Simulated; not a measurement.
# In3Li6Au3, a composed functional: a self-consistent calculation at fixed positions

Program: an electronic-structure code (development build), plane waves with its own PAW datasets. The cell is a slab in vacuum. It was generated, and needn't be a real material.

## Input

Lengths are in Å, energies in eV and positions fractional. Keys for the starting density, mixing and convergence are left out.

```yaml
crystal:
  lattice:
    - [4.546845, 0.0, 0.0]
    - [2.270824, 3.936397, 0.0]
    - [0.0, 0.0, 22.728747]
  atoms:
    - { symbol: In, position: [0.291775, 0.302985, 0.143577] }
    - { symbol: In, position: [0.615441, 0.624496, 0.312178] }
    - { symbol: In, position: [0.984798, 0.96082, 0.475764] }
    - { symbol: Li, position: [0.283464, 0.295878, 0.020614] }
    - { symbol: Li, position: [0.56114, 0.667339, 0.195662] }
    - { symbol: Li, position: [0.018587, 0.931786, 0.338583] }
    - { symbol: Au, position: [0.949582, 0.947582, 0.098651] }
    - { symbol: Au, position: [0.292056, 0.252319, 0.266654] }
    - { symbol: Au, position: [0.637596, 0.613089, 0.429322] }
    - { symbol: Li, position: [0.613627, 0.608841, 0.060727] }
    - { symbol: Li, position: [0.967156, 0.956528, 0.227378] }
    - { symbol: Li, position: [0.289646, 0.266938, 0.385453] }
kpoints:
  mp_grid: { grid: [5, 5, 1], shift: [0.5, 0.0, 0.0] }
magnetization:
  spin_polarized: false
scf:
  occupations: { method: methfessel_paxton, width: 0.0138 }
  lower_state_search: "off"
hamiltonian:
  pseudopotentials: { kind: paw }
  xc:
    exchange: { pbe: { weight: 1.0, kappa: 0.991, mu: 0.1658 } }
    correlation: pbe
basis:
  ecutwfc: 420
```

## Result

- Free energy: -57085.9955 eV per cell, -4757.1663 eV per atom (its zero depends on the PAW datasets)
- Energy extrapolated to zero smearing: -57085.9955 eV per cell
- Valence electrons: 114
- k-points at the start of the run: 13
- Spin: not polarised

Electrons near each atom are the smooth valence density's integral over a sphere (radii in Å: In 1.40, Li 1.40, Au 1.40). The spheres may overlap, only waves up to 11 Å⁻¹ are summed, and the values aren't ionic charges.

| Atom | Electrons |
|---|---|
| In 1 | 11.54 |
| In 2 | 11.65 |
| In 3 | 11.35 |
| Li 4 | 2.44 |
| Li 5 | 2.77 |
| Li 6 | 2.86 |
| Au 7 | 17.83 |
| Au 8 | 17.92 |
| Au 9 | 17.87 |
| Li 10 | 2.67 |
| Li 11 | 2.81 |
| Li 12 | 2.77 |

Long-wave Fourier components of the smooth valence density, as its integral over the cell times exp(-iG·r), in electrons:

| h k l | d, Å | Re | Im |
|---|---|---|---|
| 0 0 1 | 22.729 | -10.0 | -73.4 |
| 0 0 2 | 11.364 | -1.32 | 1.10 |
| 0 0 3 | 7.576 | -9.80 | -24.9 |
| 0 0 4 | 5.682 | -1.14 | -1.87 |
| 0 0 5 | 4.546 | -26.2 | -21.3 |
| 1 0 0 | 3.938 | 0.08 | -2.10 |
| 0 1 0 | 3.936 | 2.34 | 0.25 |
| 1 1 0 | 3.936 | 0.02 | -3.56 |
| 1 0 1 | 3.881 | 1.15 | -6.36 |
| 1 0 -1 | 3.881 | 16.6 | -17.6 |
| 0 1 1 | 3.879 | 3.56 | -9.78 |
| 0 1 -1 | 3.879 | 15.6 | -14.1 |
| 1 1 1 | 3.878 | -5.12 | 29.1 |
| 1 1 -1 | 3.878 | -1.41 | 11.9 |

This state isn't known to be the ground state.
